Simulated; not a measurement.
# Os2O4, r2SCAN: a self-consistent calculation at fixed positions

Program: an electronic-structure code (development build), plane waves with its own PAW datasets. The cell is a slab in vacuum. It was generated, and needn't be a real material.

## Input

Lengths are in Å, energies in eV and positions fractional. Keys for the starting density, mixing and convergence are left out.

```yaml
crystal:
  lattice:
    - [4.795186, 0.0, 0.0]
    - [0.175023, -4.594596, 0.0]
    - [0.0, 0.0, 13.11183]
  atoms:
    - { symbol: Os, position: [0.992467, 0.041101, 0.198585] }
    - { symbol: Os, position: [0.515271, 0.479029, 0.067676] }
    - { symbol: O, position: [0.280825, 0.339861, 0.189536] }
    - { symbol: O, position: [0.808494, 0.170299, 0.062266] }
    - { symbol: O, position: [0.65589, 0.699911, 0.187561] }
    - { symbol: O, position: [0.183526, 0.821544, 0.062551] }
kpoints:
  mp_grid: { grid: [4, 4, 1], shift: [0.5, 0.5, 0.0] }
magnetization:
  spin_polarized: false
scf:
  occupations: { method: fermi_dirac }
  lower_state_search: "off"
hamiltonian:
  pseudopotentials: { kind: paw }
  xc: r2scan
basis:
  ecutwfc: 500
```

## Result

- Free energy: -25054.7624 eV per cell, -4175.7937 eV per atom (its zero depends on the PAW datasets)
- Energy extrapolated to zero smearing: -25054.6731 eV per cell
- Valence electrons: 56
- k-points at the start of the run: 8
- Spin: not polarised

Electrons near each atom are the smooth valence density's integral over a sphere (radii in Å: Os 1.40, O 0.95). The spheres may overlap, only waves up to 11 Å⁻¹ are summed, and the values aren't ionic charges.

| Atom | Electrons |
|---|---|
| Os 1 | 14.40 |
| Os 2 | 14.59 |
| O 3 | 5.54 |
| O 4 | 5.56 |
| O 5 | 5.49 |
| O 6 | 5.42 |

Long-wave Fourier components of the smooth valence density, as its integral over the cell times exp(-iG·r), in electrons:

| h k l | d, Å | Re | Im |
|---|---|---|---|
| 0 0 1 | 13.112 | 34.4 | -36.5 |
| 0 0 2 | 6.556 | -2.05 | -34.8 |
| 1 0 0 | 4.792 | 0.16 | 1.00 |
| 0 1 0 | 4.595 | 0.12 | -3.81 |
| 1 0 1 | 4.501 | -4.32 | -3.13 |
| 1 0 -1 | 4.501 | -4.89 | 5.15 |
| 0 0 3 | 4.371 | -12.0 | -10.1 |
| 0 1 1 | 4.336 | -6.87 | -5.44 |
| 0 1 -1 | 4.336 | -1.16 | 1.65 |
| 1 0 2 | 3.869 | -9.57 | 2.43 |
| 1 0 -2 | 3.869 | -11.0 | -0.57 |
| 0 1 2 | 3.763 | -11.0 | 2.47 |
| 0 1 -2 | 3.763 | -6.67 | -0.37 |
| 1 1 0 | 3.381 | 22.7 | -1.74 |

This state isn't known to be the ground state.
